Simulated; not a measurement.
# Te4Au2Cl2, r2SCAN: a self-consistent calculation at fixed positions

Program: an electronic-structure code (development build), plane waves with its own PAW datasets. The cell is strained, with displaced atoms. It was generated, and needn't be a real material.

## Input

Lengths are in Å, energies in eV and positions fractional. Keys for the starting density, mixing and convergence are left out.

```yaml
crystal:
  lattice:
    - [3.886864, 0.056056, -0.068661]
    - [1.860693, -5.648995, -0.168304]
    - [0.149842, -0.198087, -8.990703]
  atoms:
    - { symbol: Te, position: [0.613537, 0.785802, 0.955919] }
    - { symbol: Te, position: [0.37938, 0.228301, 0.461438] }
    - { symbol: Te, position: [0.403565, 0.2464, 0.02564] }
    - { symbol: Te, position: [0.60609, 0.783203, 0.577219] }
    - { symbol: Au, position: [0.073913, 0.821658, 0.742803] }
    - { symbol: Au, position: [0.906178, 0.141548, 0.231582] }
    - { symbol: Cl, position: [0.820013, 0.343805, 0.733998] }
    - { symbol: Cl, position: [0.152275, 0.661261, 0.272504] }
kpoints:
  mp_grid: { grid: [5, 3, 2], shift: [0.0, 0.5, 0.5] }
magnetization:
  spin_polarized: false
scf:
  occupations: { method: fermi_dirac }
  lower_state_search: "off"
hamiltonian:
  pseudopotentials: { kind: paw }
  xc: r2scan
basis:
  ecutwfc: 500
```

## Result

- Free energy: -56474.3437 eV per cell, -7059.2930 eV per atom (its zero depends on the PAW datasets)
- Energy extrapolated to zero smearing: -56474.3328 eV per cell
- Valence electrons: 116
- k-points at the start of the run: 15
- Spin: not polarised

Electrons near each atom are the smooth valence density's integral over a sphere (radii in Å: Te 1.40, Au 1.40, Cl 1.28). The spheres may overlap, only waves up to 11 Å⁻¹ are summed, and the values aren't ionic charges.

| Atom | Electrons |
|---|---|
| Te 1 | 14.09 |
| Te 2 | 14.01 |
| Te 3 | 14.04 |
| Te 4 | 14.31 |
| Au 5 | 18.16 |
| Au 6 | 17.81 |
| Cl 7 | 6.22 |
| Cl 8 | 6.20 |

Long-wave Fourier components of the smooth valence density, as its integral over the cell times exp(-iG·r), in electrons:

| h k l | d, Å | Re | Im |
|---|---|---|---|
| 0 0 1 | 8.979 | 1.03 | 5.09 |
| 0 1 0 | 5.671 | 19.0 | 1.62 |
| 0 1 1 | 4.898 | -30.6 | -3.22 |
| 0 1 -1 | 4.697 | 31.2 | -0.06 |
| 0 0 2 | 4.490 | -0.37 | -6.22 |
| 1 0 0 | 3.709 | -5.70 | 2.10 |
| 1 1 0 | 3.641 | -4.16 | 6.68 |
| 0 1 2 | 3.602 | -2.94 | -9.26 |
| 1 0 1 | 3.451 | -2.72 | 0.64 |
| 0 1 -2 | 3.443 | -6.07 | -3.91 |
| 1 1 1 | 3.432 | 4.54 | -3.63 |
| 1 0 -1 | 3.406 | 0.29 | 5.59 |
| 1 1 -1 | 3.319 | -1.65 | 5.44 |
| 0 0 3 | 2.993 | 6.54 | 4.90 |

This state isn't known to be the ground state.
